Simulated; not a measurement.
# MgAgRu2Pt4Cr2, PBE: a self-consistent calculation at fixed positions

Program: an electronic-structure code (development build), plane waves with its own PAW datasets. The cell is a stack of two films. It was generated, and needn't be a real material.

## Input

Lengths are in Å, energies in eV and positions fractional. Keys for the starting density, mixing and convergence are left out.

```yaml
crystal:
  lattice:
    - [3.538432, -0.005729, -0.008982]
    - [-0.005789, 3.570159, 0.00064]
    - [-0.032595, 0.002299, 12.899448]
  atoms:
    - { symbol: Mg, position: [0.712855, 0.804638, 0.161753] }
    - { symbol: Ag, position: [0.217932, 0.30916, 0.055168] }
    - { symbol: Ru, position: [0.566517, 0.874455, 0.348939] }
    - { symbol: Ru, position: [0.569522, 0.856459, 0.694277] }
    - { symbol: Pt, position: [0.068626, 0.870375, 0.520942] }
    - { symbol: Pt, position: [0.063653, 0.881394, 0.870816] }
    - { symbol: Pt, position: [0.066361, 0.371749, 0.350413] }
    - { symbol: Pt, position: [0.062501, 0.347977, 0.692342] }
    - { symbol: Cr, position: [0.571283, 0.3645, 0.522039] }
    - { symbol: Cr, position: [0.553512, 0.369858, 0.868287] }
kpoints:
  mp_grid: { grid: [5, 5, 2], shift: [0.0, 0.5, 0.0] }
magnetization:
  spin_polarized: false
scf:
  occupations: { method: fermi_dirac }
  lower_state_search: "off"
hamiltonian:
  pseudopotentials: { kind: paw }
  xc: pbe
basis:
  ecutwfc: 420
```

## Result

- Free energy: -78114.9312 eV per cell, -7811.4931 eV per atom (its zero depends on the PAW datasets)
- Energy extrapolated to zero smearing: -78114.6942 eV per cell
- Valence electrons: 161
- k-points at the start of the run: 26
- Spin: not polarised

Electrons near each atom are the smooth valence density's integral over a sphere (radii in Å: Mg 1.40, Ag 1.40, Ru 1.40, Pt 1.40, Cr 1.40). The spheres may overlap, only waves up to 11 Å⁻¹ are summed, and the values aren't ionic charges.

| Atom | Electrons |
|---|---|
| Mg 1 | 8.97 |
| Ag 2 | 18.02 |
| Ru 3 | 15.37 |
| Ru 4 | 15.39 |
| Pt 5 | 17.23 |
| Pt 6 | 17.09 |
| Pt 7 | 17.20 |
| Pt 8 | 17.31 |
| Cr 9 | 13.63 |
| Cr 10 | 13.48 |

Long-wave Fourier components of the smooth valence density, as its integral over the cell times exp(-iG·r), in electrons:

| h k l | d, Å | Re | Im |
|---|---|---|---|
| 0 0 1 | 12.899 | -17.9 | 16.5 |
| 0 0 2 | 6.450 | 2.65 | 10.8 |
| 0 0 3 | 4.300 | 5.06 | -8.65 |
| 0 1 0 | 3.570 | 0.09 | -6.43 |
| 1 0 0 | 3.538 | 7.29 | -9.08 |
| 0 1 1 | 3.441 | -1.34 | -6.13 |
| 0 1 -1 | 3.441 | -4.29 | -8.99 |
| 1 0 -1 | 3.417 | -2.62 | -10.9 |
| 1 0 1 | 3.408 | 1.91 | -6.64 |
| 0 0 4 | 3.225 | -19.0 | -12.4 |
| 0 1 2 | 3.124 | -5.18 | -8.22 |
| 0 1 -2 | 3.123 | -0.76 | -12.0 |
| 1 0 -2 | 3.109 | 3.83 | -14.3 |
| 1 0 2 | 3.096 | 3.05 | -12.4 |

This state isn't known to be the ground state.
